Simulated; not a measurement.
# Cu2F4, HSE06: a self-consistent calculation at fixed positions

Program: an electronic-structure code (development build), plane waves with its own PAW datasets. The cell is a known structure type with other elements put in, at an estimated volume. It was generated, and needn't be a real material.

## Input

Lengths are in Å, energies in eV and positions fractional. Keys for the starting density, mixing and convergence are left out.

```yaml
crystal:
  lattice:
    - [4.84076709, 0.0, 0.0]
    - [0.0, 4.84076709, 0.0]
    - [0.0, 0.0, 3.28048296]
  atoms:
    - { symbol: Cu, position: [0.0, 0.0, 0.0], spin: 1.0 }
    - { symbol: Cu, position: [0.5, 0.5, 0.5], spin: -1.0 }
    - { symbol: F, position: [0.30346, 0.30346, 0.0], spin: 0.0 }
    - { symbol: F, position: [0.19654, 0.80346, 0.5], spin: 0.0 }
    - { symbol: F, position: [0.69654, 0.69654, 0.0], spin: 0.0 }
    - { symbol: F, position: [0.80346, 0.19654, 0.5], spin: 0.0 }
kpoints:
  mp_grid: { grid: [4, 4, 6], shift: [0, 0, 0] }
magnetization:
  spin_polarized: true
scf:
  occupations: { method: methfessel_paxton, width: 0.0181 }
hamiltonian:
  pseudopotentials: { kind: paw }
  xc: hse06
basis:
  ecutwfc: 420
```

## Result

- Free energy: -16479.7455 eV per cell, -2746.6242 eV per atom (its zero depends on the PAW datasets)
- Energy extrapolated to zero smearing: -16479.7455 eV per cell
- Valence electrons: 66
- k-points at the start of the run: 28
- Spin: collinear
- Total spin moment of the cell: about 0.0 μB

Electrons near each atom are the smooth valence density's integral over a sphere (radii in Å: Cu 1.40, F 0.96). The spheres may overlap, only waves up to 11 Å⁻¹ are summed, and the values aren't ionic charges. The spin moments are the program's own, from other spheres that don't overlap.

| Atom | Electrons | Spin moment, μB |
|---|---|---|
| Cu 1 | 18.15 | 0.86 |
| Cu 2 | 18.15 | -0.86 |
| F 3 | 6.75 | 0.02 |
| F 4 | 6.75 | -0.02 |
| F 5 | 6.75 | 0.02 |
| F 6 | 6.75 | -0.02 |

Long-wave Fourier components of the smooth valence density, as its integral over the cell times exp(-iG·r), in electrons:

| h k l | d, Å | Re | Im |
|---|---|---|---|
| 1 1 0 | 3.423 | 32.6 | 0.00 |
| 1 -1 0 | 3.423 | 32.6 | 0.00 |
| 0 1 1 | 2.716 | 20.5 | 0.00 |
| 0 1 -1 | 2.716 | 20.5 | 0.00 |
| 1 0 1 | 2.716 | 20.5 | 0.00 |
| 1 0 -1 | 2.716 | 20.5 | 0.00 |
| 0 2 0 | 2.420 | 10.9 | 0.00 |
| 2 0 0 | 2.420 | 10.9 | 0.00 |
| 1 1 1 | 2.368 | -16.7 | 0.00 |
| 1 1 -1 | 2.368 | -16.7 | 0.00 |
| 1 -1 1 | 2.368 | 16.7 | 0.00 |
| 1 -1 -1 | 2.368 | 16.7 | 0.00 |
| 1 2 0 | 2.165 | 10.3 | 0.00 |
| 1 -2 0 | 2.165 | -10.3 | 0.00 |

This state isn't known to be the ground state.
